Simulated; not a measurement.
# Mo6Zr2, PBE: a self-consistent calculation at fixed positions

Program: an electronic-structure code (development build), plane waves with its own PAW datasets. The cell is strained, with displaced atoms. It was generated, and needn't be a real material.

## Input

Lengths are in Å, energies in eV and positions fractional. Keys for the starting density, mixing and convergence are left out.

```yaml
crystal:
  lattice:
    - [4.978134, 0.037862, 0.00599]
    - [0.037862, 5.066857, -0.249502]
    - [0.00599, -0.249502, 5.189891]
  atoms:
    - { symbol: Mo, position: [0.277687, 0.014909, 0.513584] }
    - { symbol: Mo, position: [0.534094, 0.742463, 0.997568] }
    - { symbol: Mo, position: [0.746546, 0.96284, 0.470259] }
    - { symbol: Mo, position: [0.495588, 0.257709, 0.999739] }
    - { symbol: Mo, position: [0.0164, 0.517052, 0.779486] }
    - { symbol: Mo, position: [0.996412, 0.490408, 0.231906] }
    - { symbol: Zr, position: [0.018498, 0.98625, 0.981581] }
    - { symbol: Zr, position: [0.508616, 0.499704, 0.480917] }
kpoints:
  mp_grid: { grid: [4, 4, 4], shift: [0.0, 0.0, 0.0] }
magnetization:
  spin_polarized: false
scf:
  occupations: { method: fermi_dirac }
  lower_state_search: "off"
hamiltonian:
  pseudopotentials: { kind: paw }
  xc: pbe
basis:
  ecutwfc: 420
```

## Result

- Free energy: -38100.7046 eV per cell, -4762.5881 eV per atom (its zero depends on the PAW datasets)
- Energy extrapolated to zero smearing: -38100.5965 eV per cell
- Valence electrons: 108
- k-points at the start of the run: 36
- Spin: not polarised

Electrons near each atom are the smooth valence density's integral over a sphere (radii in Å: Mo 1.40, Zr 1.40). The spheres may overlap, only waves up to 11 Å⁻¹ are summed, and the values aren't ionic charges.

| Atom | Electrons |
|---|---|
| Mo 1 | 12.95 |
| Mo 2 | 12.98 |
| Mo 3 | 12.98 |
| Mo 4 | 12.93 |
| Mo 5 | 13.00 |
| Mo 6 | 12.97 |
| Zr 7 | 10.63 |
| Zr 8 | 10.58 |

Long-wave Fourier components of the smooth valence density, as its integral over the cell times exp(-iG·r), in electrons:

| h k l | d, Å | Re | Im |
|---|---|---|---|
| 0 0 1 | 5.171 | 3.63 | -1.11 |
| 0 1 0 | 5.049 | -1.38 | 2.86 |
| 1 0 0 | 4.978 | -2.02 | 0.77 |
| 0 1 -1 | 3.802 | -5.99 | -1.50 |
| 1 0 1 | 3.592 | 4.55 | 1.62 |
| 1 0 -1 | 3.580 | -2.94 | -1.01 |
| 1 1 0 | 3.572 | -9.69 | 0.72 |
| 1 -1 0 | 3.518 | 0.27 | -2.00 |
| 0 1 1 | 3.449 | -8.14 | 0.44 |
| 1 1 -1 | 3.034 | 0.71 | 0.20 |
| 1 -1 1 | 3.008 | 1.61 | -1.14 |
| 1 1 1 | 2.852 | 0.45 | 0.89 |
| 1 -1 -1 | 2.818 | -2.99 | -0.50 |
| 0 0 2 | 2.586 | 22.6 | 4.70 |

This state isn't known to be the ground state.
